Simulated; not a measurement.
# Ca4Cd2As4, PBEsol: a self-consistent calculation at fixed positions

Program: an electronic-structure code (development build), plane waves with its own PAW datasets. The cell is a known structure type with other elements put in, then strained and with its atoms displaced. It was generated, and needn't be a real material.

## Input

Lengths are in Å, energies in eV and positions fractional. Keys for the starting density, mixing and convergence are left out.

```yaml
crystal:
  lattice:
    - [4.216499, -0.003368, -0.012098]
    - [2.114652, -8.123629, 0.039897]
    - [0.020649, 0.041252, -7.348497]
  atoms:
    - { symbol: Ca, position: [0.300818, 0.397994, 0.365681] }
    - { symbol: Ca, position: [0.735888, 0.583007, 0.913744] }
    - { symbol: Ca, position: [0.551242, 0.055199, 0.74445] }
    - { symbol: Ca, position: [0.526278, 0.920527, 0.211196] }
    - { symbol: Cd, position: [0.103421, 0.7944, 0.570352] }
    - { symbol: Cd, position: [0.905722, 0.167304, 0.058124] }
    - { symbol: As, position: [0.057512, 0.883415, 0.925075] }
    - { symbol: As, position: [0.889289, 0.105992, 0.419636] }
    - { symbol: As, position: [0.280464, 0.345911, 0.975159] }
    - { symbol: As, position: [0.641771, 0.648642, 0.497564] }
kpoints:
  mp_grid: { grid: [5, 3, 3], shift: [0.0, 0.5, 0.5] }
magnetization:
  spin_polarized: false
scf:
  occupations: { method: fermi_dirac }
  lower_state_search: "off"
hamiltonian:
  pseudopotentials: { kind: paw }
  xc: pbesol
basis:
  ecutwfc: 420
```

## Result

- Free energy: -42803.0740 eV per cell, -4280.3074 eV per atom (its zero depends on the PAW datasets)
- Energy extrapolated to zero smearing: -42803.0735 eV per cell
- Valence electrons: 140
- k-points at the start of the run: 23
- Spin: not polarised

Electrons near each atom are the smooth valence density's integral over a sphere (radii in Å: Ca 1.40, Cd 1.40, As 1.40). The spheres may overlap, only waves up to 11 Å⁻¹ are summed, and the values aren't ionic charges.

| Atom | Electrons |
|---|---|
| Ca 1 | 8.39 |
| Ca 2 | 8.44 |
| Ca 3 | 8.58 |
| Ca 4 | 8.51 |
| Cd 5 | 19.01 |
| Cd 6 | 19.00 |
| As 7 | 14.29 |
| As 8 | 14.12 |
| As 9 | 14.23 |
| As 10 | 14.26 |

Long-wave Fourier components of the smooth valence density, as its integral over the cell times exp(-iG·r), in electrons:

| h k l | d, Å | Re | Im |
|---|---|---|---|
| 0 1 0 | 8.122 | 21.1 | 2.50 |
| 0 0 1 | 7.348 | 4.04 | 1.07 |
| 0 1 -1 | 5.480 | 21.5 | -27.3 |
| 0 1 1 | 5.418 | -14.2 | -28.8 |
| 1 1 0 | 4.083 | 21.5 | 6.49 |
| 1 0 0 | 4.080 | 20.1 | 3.96 |
| 0 2 0 | 4.061 | -10.5 | -3.14 |
| 0 0 2 | 3.674 | 45.9 | 9.76 |
| 1 0 1 | 3.579 | 12.3 | -1.76 |
| 1 1 1 | 3.573 | -13.8 | -2.13 |
| 0 2 -1 | 3.571 | 8.09 | 16.5 |
| 1 1 -1 | 3.565 | 1.70 | -1.00 |
| 1 0 -1 | 3.554 | 2.06 | -6.37 |
| 0 2 1 | 3.537 | 1.18 | 12.1 |

This state isn't known to be the ground state.
